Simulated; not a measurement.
# Li2Si2H8, a composed functional: a self-consistent calculation at fixed positions

Program: an electronic-structure code (development build), plane waves with its own PAW datasets. The cell is a known structure type with other elements put in, at an estimated volume. It was generated, and needn't be a real material.

## Input

Lengths are in Å, energies in eV and positions fractional. Keys for the starting density, mixing and convergence are left out.

```yaml
crystal:
  lattice:
    - [2.29249, 3.970704, 0.0]
    - [-2.29249, 3.970704, 0.0]
    - [0.0, 0.0, 7.463585]
  atoms:
    - { symbol: Li, position: [0.3333, 0.3334, 0.0] }
    - { symbol: Li, position: [0.6666, 0.6667, 0.5] }
    - { symbol: Si, position: [0.3333, 0.3334, 0.573] }
    - { symbol: Si, position: [0.6666, 0.6667, 0.073] }
    - { symbol: H, position: [0.3333, 0.3334, 0.415] }
    - { symbol: H, position: [0.6666, 0.6667, 0.915] }
    - { symbol: H, position: [0.203, 0.202, 0.626] }
    - { symbol: H, position: [0.798, 0.405, 0.126] }
    - { symbol: H, position: [0.595, 0.203, 0.626] }
    - { symbol: H, position: [0.797, 0.798, 0.126] }
    - { symbol: H, position: [0.202, 0.595, 0.626] }
    - { symbol: H, position: [0.405, 0.797, 0.126] }
kpoints:
  mp_grid: { grid: [5, 5, 3], shift: [0.0, 0.0, 0.5] }
magnetization:
  spin_polarized: false
scf:
  occupations: { method: methfessel_paxton, width: 0.0124 }
  lower_state_search: "off"
hamiltonian:
  pseudopotentials: { kind: paw }
  xc: { exchange: r2scan, correlation: pbe }
basis:
  ecutwfc: 500
```

## Result

- Free energy: -1795.2309 eV per cell, -149.6026 eV per atom (its zero depends on the PAW datasets)
- Energy extrapolated to zero smearing: -1795.2309 eV per cell
- Valence electrons: 22
- k-points at the start of the run: 38
- Spin: not polarised

Electrons near each atom are the smooth valence density's integral over a sphere (radii in Å: Li 1.40, Si 1.40, H 0.66). The spheres may overlap, only waves up to 11 Å⁻¹ are summed, and the values aren't ionic charges.

| Atom | Electrons |
|---|---|
| Li 1 | 2.45 |
| Li 2 | 2.45 |
| Si 3 | 5.73 |
| Si 4 | 5.73 |
| H 5 | 0.95 |
| H 6 | 0.95 |
| H 7 | 1.00 |
| H 8 | 1.00 |
| H 9 | 1.00 |
| H 10 | 1.00 |
| H 11 | 1.00 |
| H 12 | 1.00 |

Long-wave Fourier components of the smooth valence density, as its integral over the cell times exp(-iG·r), in electrons:

| h k l | d, Å | Re | Im |
|---|---|---|---|
| 1 0 0 | 3.971 | -5.22 | 0.00 |
| 0 1 0 | 3.971 | -5.22 | 0.00 |
| 1 1 0 | 3.971 | -5.21 | 0.00 |
| 0 0 2 | 3.732 | 6.82 | -6.16 |
| 1 0 1 | 3.506 | 2.16 | 1.93 |
| 1 0 -1 | 3.506 | -2.16 | 1.93 |
| 0 1 1 | 3.506 | 2.16 | 1.93 |
| 0 1 -1 | 3.506 | -2.16 | 1.93 |
| 1 1 1 | 3.506 | -2.16 | -1.93 |
| 1 1 -1 | 3.506 | 2.16 | -1.93 |
| 0 1 2 | 2.719 | -2.57 | 0.32 |
| 0 1 -2 | 2.719 | -2.57 | -0.32 |
| 1 0 2 | 2.719 | -2.57 | 0.32 |
| 1 0 -2 | 2.719 | -2.57 | -0.32 |

This state isn't known to be the ground state.
